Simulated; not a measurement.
# GeCs2F6, HSE06: a self-consistent calculation at fixed positions

Program: an electronic-structure code (development build), plane waves with its own PAW datasets. The cell is strained, with displaced atoms. It was generated, and needn't be a real material.

## Input

Lengths are in Å, energies in eV and positions fractional. Keys for the starting density, mixing and convergence are left out.

```yaml
crystal:
  lattice:
    - [-0.00439, 4.539345, 4.545196]
    - [4.526558, 0.008105, 4.5327]
    - [4.525361, 4.525653, 0.009302]
  atoms:
    - { symbol: Ge, position: [0.997156, 0.002115, 0.001858] }
    - { symbol: Cs, position: [0.249591, 0.253546, 0.237108] }
    - { symbol: Cs, position: [0.745747, 0.754699, 0.744407] }
    - { symbol: F, position: [0.811737, 0.20269, 0.199811] }
    - { symbol: F, position: [0.198814, 0.795253, 0.212526] }
    - { symbol: F, position: [0.209785, 0.785151, 0.795915] }
    - { symbol: F, position: [0.800641, 0.193786, 0.806714] }
    - { symbol: F, position: [0.204344, 0.184296, 0.815008] }
    - { symbol: F, position: [0.794415, 0.807958, 0.199944] }
kpoints:
  mp_grid: { grid: [2, 2, 2], shift: [0, 0, 0] }
magnetization:
  spin_polarized: false
scf:
  occupations: { method: fermi_dirac }
hamiltonian:
  pseudopotentials: { kind: paw }
  xc: hse06
basis:
  ecutwfc: 420
```

## Result

The hybrid ran on the mesh above. Its free energy and density were then corrected to a 4×4×4 mesh, by adding the change that a PBE run showed between the two meshes.

- Free energy: -20504.6332 eV per cell, -2278.2926 eV per atom (its zero depends on the PAW datasets)
- Valence electrons: 74
- k-points at the start of the run: 8
- Spin: not polarised

Electrons near each atom are the smooth valence density's integral over a sphere (radii in Å: Ge 1.40, Cs 1.40, F 0.96). The spheres may overlap, only waves up to 11 Å⁻¹ are summed, and the values aren't ionic charges.

| Atom | Electrons |
|---|---|
| Ge 1 | 15.10 |
| Cs 2 | 6.69 |
| Cs 3 | 6.70 |
| F 4 | 6.78 |
| F 5 | 6.75 |
| F 6 | 6.73 |
| F 7 | 6.79 |
| F 8 | 6.79 |
| F 9 | 6.78 |

Long-wave Fourier components of the smooth valence density, as its integral over the cell times exp(-iG·r), in electrons:

| h k l | d, Å | Re | Im |
|---|---|---|---|
| 1 0 0 | 5.243 | 23.5 | -0.10 |
| 1 1 1 | 5.236 | 22.5 | -0.32 |
| 0 1 0 | 5.224 | 24.2 | 0.29 |
| 0 0 1 | 5.222 | 24.3 | -0.54 |
| 1 1 0 | 4.534 | 16.1 | -0.02 |
| 1 0 1 | 4.528 | 15.6 | -1.34 |
| 0 1 1 | 4.528 | 15.3 | -1.80 |
| 2 1 1 | 3.212 | 9.10 | -0.08 |
| 1 0 -1 | 3.205 | 9.53 | 0.99 |
| 1 -1 0 | 3.204 | 9.17 | 1.66 |
| 1 2 1 | 3.203 | 9.15 | -0.22 |
| 1 1 2 | 3.200 | 8.59 | 0.60 |
| 0 1 -1 | 3.196 | 10.3 | -1.78 |
| 2 1 0 | 2.738 | 7.66 | -0.33 |

This state isn't known to be the ground state.
